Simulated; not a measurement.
# Ca3As2Br8, r2SCAN: a self-consistent calculation at fixed positions

Program: an electronic-structure code (development build), plane waves with its own PAW datasets. The cell is a known structure type with other elements put in, at an estimated volume. It was generated, and needn't be a real material.

## Input

Lengths are in Å, energies in eV and positions fractional. Keys for the starting density, mixing and convergence are left out.

```yaml
crystal:
  lattice:
    - [6.837956, 0.0, 0.0]
    - [-3.418978, 5.921846, 0.0]
    - [-3.418978, 1.973949, 8.110976]
  atoms:
    - { symbol: Ca, position: [0.0, 0.0, 0.0] }
    - { symbol: Ca, position: [0.20359, 0.79641, 0.61077] }
    - { symbol: Ca, position: [0.79641, 0.20359, 0.38923] }
    - { symbol: As, position: [0.40508, 0.59492, 0.21524] }
    - { symbol: As, position: [0.59492, 0.40508, 0.78476] }
    - { symbol: Br, position: [0.32372, 0.67628, 0.97116] }
    - { symbol: Br, position: [0.67628, 0.32372, 0.02884] }
    - { symbol: Br, position: [0.27321, 0.24792, 0.2985] }
    - { symbol: Br, position: [0.75208, 0.72679, 0.2985] }
    - { symbol: Br, position: [0.27321, 0.72679, 0.2985] }
    - { symbol: Br, position: [0.24792, 0.27321, 0.7015] }
    - { symbol: Br, position: [0.72679, 0.75208, 0.7015] }
    - { symbol: Br, position: [0.72679, 0.27321, 0.7015] }
kpoints:
  mp_grid: { grid: [3, 3, 3], shift: [0.0, 0.0, 0.0] }
magnetization:
  spin_polarized: false
scf:
  occupations: { method: fermi_dirac }
  lower_state_search: "off"
hamiltonian:
  pseudopotentials: { kind: paw }
  xc: r2scan
basis:
  ecutwfc: 500
```

## Result

- Free energy: -37522.9088 eV per cell, -2886.3776 eV per atom (its zero depends on the PAW datasets)
- Energy extrapolated to zero smearing: -37522.7720 eV per cell
- Valence electrons: 116
- k-points at the start of the run: 6
- Spin: not polarised

Electrons near each atom are the smooth valence density's integral over a sphere (radii in Å: Ca 1.40, As 1.40, Br 1.40). The spheres may overlap, only waves up to 11 Å⁻¹ are summed, and the values aren't ionic charges.

| Atom | Electrons |
|---|---|
| Ca 1 | 8.35 |
| Ca 2 | 8.40 |
| Ca 3 | 8.40 |
| As 4 | 16.17 |
| As 5 | 16.17 |
| Br 6 | 6.66 |
| Br 7 | 6.66 |
| Br 8 | 6.59 |
| Br 9 | 6.59 |
| Br 10 | 6.59 |
| Br 11 | 6.59 |
| Br 12 | 6.59 |
| Br 13 | 6.59 |

Long-wave Fourier components of the smooth valence density, as its integral over the cell times exp(-iG·r), in electrons:

| h k l | d, Å | Re | Im |
|---|---|---|---|
| 0 0 1 | 8.111 | 2.23 | 0.00 |
| 0 1 0 | 5.754 | -16.9 | 0.00 |
| 1 -1 -1 | 5.754 | -16.9 | 0.00 |
| 1 0 0 | 5.754 | -16.9 | 0.00 |
| 0 1 1 | 5.325 | 8.48 | 0.00 |
| 1 -1 0 | 5.325 | 8.48 | 0.00 |
| 1 0 -1 | 5.325 | 8.48 | 0.00 |
| 0 1 -1 | 4.243 | -15.0 | 0.00 |
| 1 -1 -2 | 4.243 | -15.0 | 0.00 |
| 1 0 1 | 4.243 | -15.0 | 0.00 |
| 0 0 2 | 4.056 | -24.9 | 0.00 |
| 0 1 2 | 3.760 | 33.3 | 0.00 |
| 1 0 -2 | 3.760 | 33.3 | 0.00 |
| 1 -1 1 | 3.760 | 33.3 | 0.00 |

This state isn't known to be the ground state.
